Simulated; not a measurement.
# ZrOF, ωPBEh: a self-consistent calculation at fixed positions

Program: an electronic-structure code (development build), plane waves with its own PAW datasets. The system is an isolated atom, molecule or cluster in a periodic box.

## Input

Lengths are in Å, energies in eV and positions fractional. Keys for the starting density, mixing and convergence are left out.

```yaml
crystal:
  lattice:
    - [10.240866, 0.0, 0.0]
    - [0.0, 12.71571, 0.0]
    - [0.0, 0.0, 13.124235]
  atoms:
    - { symbol: Zr, position: [0.496697167, 0.503901, 0.491571222] }
    - { symbol: O, position: [0.479781198, 0.613598055, 0.374374219] }
    - { symbol: F, position: [0.520218802, 0.386401945, 0.625625781] }
kpoints:
  mp_grid: { grid: [1, 1, 1], shift: [0, 0, 0] }
magnetization:
  spin_polarized: true
scf:
  occupations: { method: fermi_dirac, width: 0.0594 }
hamiltonian:
  pseudopotentials: { kind: paw }
  xc: wpbeh
basis:
  ecutwfc: 420
```

## Result

- Free energy: -5557.2089 eV per cell, -1852.4030 eV per atom (its zero depends on the PAW datasets)
- Energy extrapolated to zero smearing: -5557.2089 eV per cell
- Valence electrons: 25
- k-points at the start of the run: 1
- Spin: collinear
- Total spin moment of the cell: about 1.0 μB

Electrons near each atom are the smooth valence density's integral over a sphere (radii in Å: Zr 1.40, O 0.95, F 0.96). The spheres may overlap, only waves up to 11 Å⁻¹ are summed, and the values aren't ionic charges. The spin moments are the program's own, from other spheres that don't overlap.

| Atom | Electrons | Spin moment, μB |
|---|---|---|
| Zr 1 | 9.80 | 0.48 |
| O 2 | 5.46 | -0.18 |
| F 3 | 6.66 | -0.01 |

Long-wave Fourier components of the smooth valence density, as its integral over the cell times exp(-iG·r), in electrons:

| h k l | d, Å | Re | Im |
|---|---|---|---|
| 0 0 1 | 13.124 | -20.2 | 0.03 |
| 0 1 0 | 12.716 | -20.9 | -0.28 |
| 1 0 0 | 10.241 | -23.8 | -0.10 |
| 0 1 1 | 9.132 | 23.7 | 0.22 |
| 0 1 -1 | 9.132 | 10.8 | 0.03 |
| 1 0 1 | 8.074 | 18.0 | 0.04 |
| 1 0 -1 | 8.074 | 20.5 | 0.21 |
| 1 1 0 | 7.976 | 21.1 | 0.44 |
| 1 -1 0 | 7.976 | 18.8 | -0.20 |
| 1 1 1 | 6.816 | -22.5 | -0.28 |
| 1 1 -1 | 6.816 | -12.0 | -0.31 |
| 1 -1 1 | 6.816 | -8.54 | -0.08 |
| 1 -1 -1 | 6.816 | -22.7 | 0.12 |
| 0 0 2 | 6.562 | 9.15 | 0.13 |

This state isn't known to be the ground state.
